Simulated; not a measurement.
# PbCl3, r2SCAN: a self-consistent calculation at fixed positions

Program: an electronic-structure code (development build), plane waves with its own PAW datasets. The system is an isolated atom, molecule or cluster in a periodic box.

## Input

Lengths are in Å, energies in eV and positions fractional. Keys for the starting density, mixing and convergence are left out.

```yaml
crystal:
  lattice:
    - [14.896429, 0.0, 0.0]
    - [0.0, 13.472657, 0.0]
    - [0.0, 0.0, 15.724459]
  atoms:
    - { symbol: Pb, position: [0.463520245, 0.49638026, 0.507538108] }
    - { symbol: Cl, position: [0.392791862, 0.570253567, 0.631794902] }
    - { symbol: Cl, position: [0.611327928, 0.429746433, 0.515208974] }
    - { symbol: Cl, position: [0.388672072, 0.495925683, 0.368205098] }
kpoints:
  mp_grid: { grid: [1, 1, 1], shift: [0.0, 0.0, 0.0] }
magnetization:
  spin_polarized: false
scf:
  occupations: { method: gaussian, width: 0.0153 }
  lower_state_search: "off"
hamiltonian:
  pseudopotentials: { kind: paw }
  xc: r2scan
basis:
  ecutwfc: 500
```

## Result

- Free energy: -15173.4368 eV per cell, -3793.3592 eV per atom (its zero depends on the PAW datasets)
- Energy extrapolated to zero smearing: -15173.4325 eV per cell
- Valence electrons: 35
- k-points at the start of the run: 1
- Spin: not polarised

Electrons near each atom are the smooth valence density's integral over a sphere (radii in Å: Pb 1.40, Cl 1.28). The spheres may overlap, only waves up to 11 Å⁻¹ are summed, and the values aren't ionic charges.

| Atom | Electrons |
|---|---|
| Pb 1 | 11.99 |
| Cl 2 | 6.17 |
| Cl 3 | 6.19 |
| Cl 4 | 6.16 |

Long-wave Fourier components of the smooth valence density, as its integral over the cell times exp(-iG·r), in electrons:

| h k l | d, Å | Re | Im |
|---|---|---|---|
| 0 0 1 | 15.725 | -29.5 | 1.27 |
| 1 0 0 | 14.896 | -28.8 | -7.32 |
| 0 1 0 | 13.473 | -32.5 | -0.47 |
| 1 0 1 | 10.814 | 24.2 | 3.22 |
| 1 0 -1 | 10.814 | 25.0 | 5.54 |
| 0 1 1 | 10.231 | 25.4 | 0.61 |
| 0 1 -1 | 10.231 | 29.4 | 2.01 |
| 1 1 0 | 9.992 | 30.3 | 7.45 |
| 1 -1 0 | 9.992 | 23.3 | 6.70 |
| 1 1 1 | 8.434 | -23.7 | -3.14 |
| 1 1 -1 | 8.434 | -28.0 | -7.62 |
| 1 -1 1 | 8.434 | -21.0 | -4.16 |
| 1 -1 -1 | 8.434 | -19.2 | -2.53 |
| 0 0 2 | 7.862 | 17.2 | -2.35 |

This state isn't known to be the ground state.
